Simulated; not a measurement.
# SLi2, PBE: a self-consistent calculation at fixed positions

Program: an electronic-structure code (development build), plane waves with its own PAW datasets. The cell matches entry 1537944 of the Crystallography Open Database, at 0.976 times its volume per atom.

## Input

Lengths are in Å, energies in eV and positions fractional. Keys for the starting density, mixing and convergence are left out.

```yaml
crystal:
  lattice:
    - [0.0, 2.821629, 2.821629]
    - [2.821629, 0.0, 2.821629]
    - [2.821629, 2.821629, 0.0]
  atoms:
    - { symbol: S, position: [0.0, 0.0, 0.0] }
    - { symbol: Li, position: [0.25, 0.25, 0.25] }
    - { symbol: Li, position: [0.75, 0.75, 0.75] }
kpoints:
  mp_grid: { grid: [6, 6, 6], shift: [0.0, 0.0, 0.0] }
magnetization:
  spin_polarized: false
scf:
  occupations: { method: methfessel_paxton, width: 0.0845 }
  lower_state_search: "off"
hamiltonian:
  pseudopotentials: { kind: paw }
  xc: pbe
basis:
  ecutwfc: 420
```

## Result

- Free energy: -1315.4996 eV per cell, -438.4999 eV per atom (its zero depends on the PAW datasets)
- Energy extrapolated to zero smearing: -1315.4996 eV per cell
- Valence electrons: 12
- k-points at the start of the run: 16
- Spin: not polarised

Electrons near each atom are the smooth valence density's integral over a sphere (radii in Å: S 1.32, Li 1.40). The spheres may overlap, only waves up to 11 Å⁻¹ are summed, and the values aren't ionic charges.

| Atom | Electrons |
|---|---|
| S 1 | 5.44 |
| Li 2 | 2.95 |
| Li 3 | 2.95 |

Long-wave Fourier components of the smooth valence density, as its integral over the cell times exp(-iG·r), in electrons:

| h k l | d, Å | Re | Im |
|---|---|---|---|
| 0 1 0 | 3.258 | 3.11 | 0.00 |
| 1 0 0 | 3.258 | 3.11 | 0.00 |
| 0 0 1 | 3.258 | 3.11 | 0.00 |
| 1 1 1 | 3.258 | 3.11 | 0.00 |
| 0 1 1 | 2.822 | -1.20 | 0.00 |
| 1 0 1 | 2.822 | -1.20 | 0.00 |
| 1 1 0 | 2.822 | -1.20 | 0.00 |
| 0 1 -1 | 1.995 | 3.73 | 0.00 |
| 1 0 -1 | 1.995 | 3.73 | 0.00 |
| 1 1 2 | 1.995 | 3.73 | 0.00 |
| 1 2 1 | 1.995 | 3.73 | 0.00 |
| 1 -1 0 | 1.995 | 3.73 | 0.00 |
| 2 1 1 | 1.995 | 3.73 | 0.00 |
| 0 2 1 | 1.702 | 0.20 | 0.00 |

This state isn't known to be the ground state.
